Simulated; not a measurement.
# CrO2H, a composed functional: a self-consistent calculation at fixed positions

Program: an electronic-structure code (development build), plane waves with its own PAW datasets. The cell matches entry 9012135 of the Crystallography Open Database, at 1.050 times its volume per atom.

## Input

Lengths are in Å, energies in eV and positions fractional. Keys for the starting density, mixing and convergence are left out.

```yaml
crystal:
  lattice:
    - [1.51375672, 0.87396457, 4.52924751]
    - [-1.51375672, 0.87396457, 4.52924751]
    - [0.0, -1.74793931, 4.52924751]
  atoms:
    - { symbol: Cr, position: [0.0, 0.0, 0.0], spin: 3.0 }
    - { symbol: O, position: [0.6075, 0.6075, 0.6075] }
    - { symbol: O, position: [0.4246, 0.4246, 0.4246] }
    - { symbol: H, position: [0.4903, 0.4903, 0.4903] }
kpoints:
  mp_grid: { grid: [4, 4, 4], shift: [0, 0, 0] }
magnetization:
  spin_polarized: true
scf:
  occupations: { method: fermi_dirac }
hamiltonian:
  pseudopotentials: { kind: paw }
  xc: { preset: r2scan0, exx: 0.264 }
basis:
  ecutwfc: 500
```

## Result

The hybrid ran on the mesh above. Its free energy and density were then corrected to a 7×7×7 mesh, by adding the change that an r2SCAN run showed between the two meshes.

- Free energy: -4535.6279 eV per cell, -1133.9070 eV per atom (its zero depends on the PAW datasets)
- Valence electrons: 27
- k-points at the start of the run: 13
- Spin: collinear
- Total spin moment of the cell: about 3.0 μB

Electrons near each atom are the smooth valence density's integral over a sphere (radii in Å: Cr 1.40, O 0.95, H 0.66). The spheres may overlap, only waves up to 11 Å⁻¹ are summed, and the values aren't ionic charges. The spin moments are the program's own, from other spheres that don't overlap.

| Atom | Electrons | Spin moment, μB |
|---|---|---|
| Cr 1 | 13.83 | 2.44 |
| O 2 | 5.87 | 0.02 |
| O 3 | 6.01 | 0.00 |
| H 4 | 1.29 | 0.00 |

Long-wave Fourier components of the smooth valence density, as the integral over the cell of the density times exp(-iG·r), in electrons:

| h k l | d, Å | Re | Im |
|---|---|---|---|
| 1 1 1 | 4.529 | 12.1 | -0.65 |
| 1 0 0 | 2.574 | 1.07 | 0.69 |
| 0 1 0 | 2.574 | 1.07 | 0.69 |
| 0 0 1 | 2.574 | 1.07 | 0.69 |
| 1 0 1 | 2.446 | 11.5 | -0.61 |
| 0 1 1 | 2.446 | 11.5 | -0.61 |
| 1 1 0 | 2.446 | 11.5 | -0.61 |
| 2 2 2 | 2.265 | 2.16 | 4.07 |
| 2 1 1 | 2.076 | 3.28 | 1.83 |
| 1 2 1 | 2.076 | 3.28 | 1.83 |
| 1 1 2 | 2.076 | 3.28 | 1.83 |
| 2 1 2 | 1.887 | 10.7 | -2.76 |
| 2 2 1 | 1.887 | 10.7 | -2.76 |
| 1 2 2 | 1.887 | 10.7 | -2.76 |

This state isn't known to be the ground state. The atoms' spin moments are those before the correction to the finer mesh. A hybrid can settle in a wrong state on a partly filled d or f shell, so these values are doubtful.
